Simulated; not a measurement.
# CoP, PBE +U: a self-consistent calculation at fixed positions

Program: an electronic-structure code (development build), plane waves with its own PAW datasets. The cell is a known structure type with other elements put in, at an estimated volume. It was generated, and needn't be a real material.

## Input

Lengths are in Å, energies in eV and positions fractional. Keys for the starting density, mixing and convergence are left out.

```yaml
crystal:
  lattice:
    - [0.0, 2.61423948, 2.61423948]
    - [2.61423948, 0.0, 2.61423948]
    - [2.61423948, 2.61423948, 0.0]
  atoms:
    - { symbol: Co, position: [0.0, 0.0, 0.0], spin: 4.0 }
    - { symbol: P, position: [0.25, 0.25, 0.25] }
kpoints:
  mp_grid: { grid: [6, 6, 6], shift: [0.0, 0.0, 0.0] }
magnetization:
  spin_polarized: true
scf:
  occupations: { method: fermi_dirac, width: 0.0733 }
hamiltonian:
  pseudopotentials: { kind: paw }
  xc: pbe
  hubbard:
    projectors: all-electron-ortho-atomic
    sites: [{ species: Co, l: d, u_eff: 5.79 }]
basis:
  ecutwfc: 420
```

## Result

- Free energy: -5878.5595 eV per cell, -2939.2798 eV per atom (its zero depends on the PAW datasets)
- Energy extrapolated to zero smearing: -5878.5536 eV per cell
- Valence electrons: 22
- k-points at the start of the run: 16
- Spin: collinear
- Total spin moment of the cell: about 2.0 μB

Electrons near each atom are the smooth valence density's integral over a sphere (radii in Å: Co 1.39, P 1.39). The spheres may overlap, only waves up to 11 Å⁻¹ are summed, and the values aren't ionic charges. The spin moments are the program's own, from other spheres that don't overlap.

| Atom | Electrons | Spin moment, μB |
|---|---|---|
| Co 1 | 16.75 | 2.17 |
| P 2 | 4.82 | -0.23 |

Eigenvalues of the Hubbard occupation matrices (spin up; spin down):

- Co 1 3d: 0.97 0.97 0.97 0.98 0.98; 0.21 0.21 0.21 0.98 0.98

Long-wave Fourier components of the smooth valence density, as its integral over the cell times exp(-iG·r), in electrons:

| h k l | d, Å | Re | Im |
|---|---|---|---|
| 0 0 1 | 3.019 | 12.5 | -1.83 |
| 0 1 0 | 3.019 | 12.5 | -1.83 |
| 1 0 0 | 3.019 | 12.5 | -1.83 |
| 1 1 1 | 3.019 | 12.5 | 1.83 |
| 0 1 1 | 2.614 | 10.4 | 0.00 |
| 1 0 1 | 2.614 | 10.4 | 0.00 |
| 1 1 0 | 2.614 | 10.4 | 0.00 |
| 1 2 1 | 1.849 | 9.01 | 0.00 |
| 2 1 1 | 1.849 | 9.01 | 0.00 |
| 0 1 -1 | 1.849 | 9.01 | 0.00 |
| 1 0 -1 | 1.849 | 9.01 | 0.00 |
| 1 1 2 | 1.849 | 9.01 | 0.00 |
| 1 -1 0 | 1.849 | 9.01 | 0.00 |
| 1 1 -1 | 1.576 | 7.51 | 0.19 |

This state isn't known to be the ground state.
